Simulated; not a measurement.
# Nd2Pd2P2, PBE: a self-consistent calculation at fixed positions

Program: an electronic-structure code (development build), plane waves with its own PAW datasets. The cell is strained, with displaced atoms. It was generated, and needn't be a real material.

## Input

Lengths are in Å, energies in eV and positions fractional. Keys for the starting density, mixing and convergence are left out.

```yaml
crystal:
  lattice:
    - [2.098072, 3.712316, 0.009921]
    - [-2.11302, 3.720946, 0.012464]
    - [-0.004628, 0.023516, 7.734853]
  atoms:
    - { symbol: Nd, position: [0.009319, 0.995569, 0.513057] }
    - { symbol: Nd, position: [0.007973, 0.970368, 0.014466] }
    - { symbol: Pd, position: [0.679458, 0.663907, 0.73585] }
    - { symbol: Pd, position: [0.311015, 0.342617, 0.25127] }
    - { symbol: P, position: [0.29606, 0.362495, 0.748551] }
    - { symbol: P, position: [0.671891, 0.662958, 0.261204] }
kpoints:
  mp_grid: { grid: [5, 5, 3], shift: [0.5, 0.5, 0.0] }
magnetization:
  spin_polarized: false
scf:
  occupations: { method: fermi_dirac }
  lower_state_search: "off"
hamiltonian:
  pseudopotentials: { kind: paw }
  xc: pbe
basis:
  ecutwfc: 420
```

## Result

- Free energy: -30122.9908 eV per cell, -5020.4985 eV per atom (its zero depends on the PAW datasets)
- Energy extrapolated to zero smearing: -30122.3732 eV per cell
- Valence electrons: 74
- k-points at the start of the run: 38
- Spin: not polarised

Electrons near each atom are the smooth valence density's integral over a sphere (radii in Å: Nd 1.40, Pd 1.40, P 1.39). The spheres may overlap, only waves up to 11 Å⁻¹ are summed, and the values aren't ionic charges.

| Atom | Electrons |
|---|---|
| Nd 1 | 11.55 |
| Nd 2 | 11.51 |
| Pd 3 | 17.54 |
| Pd 4 | 17.51 |
| P 5 | 4.77 |
| P 6 | 4.72 |

Long-wave Fourier components of the smooth valence density, as its integral over the cell times exp(-iG·r), in electrons:

| h k l | d, Å | Re | Im |
|---|---|---|---|
| 0 0 1 | 7.735 | -1.99 | -0.16 |
| 0 0 2 | 3.867 | -15.8 | -4.86 |
| 1 1 0 | 3.717 | -1.49 | 0.68 |
| 0 1 0 | 3.670 | -1.13 | 2.30 |
| 1 0 0 | 3.658 | 3.58 | -1.42 |
| 1 1 1 | 3.358 | 17.9 | 2.30 |
| 1 1 -1 | 3.342 | -16.4 | 2.13 |
| 0 1 1 | 3.321 | -16.9 | 0.27 |
| 0 1 -1 | 3.311 | 18.1 | 0.05 |
| 1 0 1 | 3.309 | -18.3 | -1.29 |
| 1 0 -1 | 3.304 | 19.4 | -0.66 |
| 1 1 2 | 2.688 | 22.8 | -0.50 |
| 1 1 -2 | 2.672 | 25.4 | 1.61 |
| 0 1 2 | 2.668 | 25.2 | -0.17 |

This state isn't known to be the ground state.
